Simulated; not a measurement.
# Hg2O4, a composed functional: a self-consistent calculation at fixed positions

Program: an electronic-structure code (development build), plane waves with its own PAW datasets. The cell is a known structure type with other elements put in, then strained and with its atoms displaced. It was generated, and needn't be a real material.

## Input

Lengths are in Å, energies in eV and positions fractional. Keys for the starting density, mixing and convergence are left out.

```yaml
crystal:
  lattice:
    - [4.706187, 0.104852, -0.027001]
    - [0.104852, 4.686351, 0.089562]
    - [-0.01845, 0.0612, 3.292335]
  atoms:
    - { symbol: Hg, position: [0.965143, 0.999786, 0.002026] }
    - { symbol: Hg, position: [0.509411, 0.499362, 0.483012] }
    - { symbol: O, position: [0.306185, 0.320608, 0.960274] }
    - { symbol: O, position: [0.200211, 0.77773, 0.489576] }
    - { symbol: O, position: [0.649595, 0.731859, 0.017903] }
    - { symbol: O, position: [0.809339, 0.184722, 0.509974] }
kpoints:
  mp_grid: { grid: [4, 4, 6], shift: [0.0, 0.5, 0.0] }
magnetization:
  spin_polarized: false
scf:
  occupations: { method: fermi_dirac }
  lower_state_search: "off"
hamiltonian:
  pseudopotentials: { kind: paw }
  xc: { exchange: rpbe, correlation: pbe }
basis:
  ecutwfc: 420
```

## Result

- Free energy: -29919.0226 eV per cell, -4986.5038 eV per atom (its zero depends on the PAW datasets)
- Energy extrapolated to zero smearing: -29918.9804 eV per cell
- Valence electrons: 64
- k-points at the start of the run: 48
- Spin: not polarised

Electrons near each atom are the smooth valence density's integral over a sphere (radii in Å: Hg 1.40, O 0.95). The spheres may overlap, only waves up to 11 Å⁻¹ are summed, and the values aren't ionic charges.

| Atom | Electrons |
|---|---|
| Hg 1 | 19.06 |
| Hg 2 | 19.26 |
| O 3 | 5.57 |
| O 4 | 5.63 |
| O 5 | 5.67 |
| O 6 | 5.76 |

Long-wave Fourier components of the smooth valence density, as its integral over the cell times exp(-iG·r), in electrons:

| h k l | d, Å | Re | Im |
|---|---|---|---|
| 1 0 0 | 4.702 | -1.73 | 3.57 |
| 0 1 0 | 4.680 | 0.20 | 0.81 |
| 1 1 0 | 3.394 | 29.2 | 3.21 |
| 0 0 1 | 3.290 | -0.02 | -0.95 |
| 1 -1 0 | 3.245 | 27.0 | 5.76 |
| 0 1 1 | 2.741 | 20.1 | 1.01 |
| 1 0 -1 | 2.712 | 14.8 | 0.40 |
| 1 0 1 | 2.680 | 16.4 | 2.38 |
| 0 1 -1 | 2.645 | 15.8 | -0.42 |
| 1 1 1 | 2.385 | -13.5 | 0.63 |
| 1 -1 -1 | 2.352 | 12.5 | 4.51 |
| 2 0 0 | 2.351 | 9.11 | 2.20 |
| 1 1 -1 | 2.341 | -11.5 | 3.58 |
| 0 2 0 | 2.340 | 7.82 | 0.62 |

This state isn't known to be the ground state.
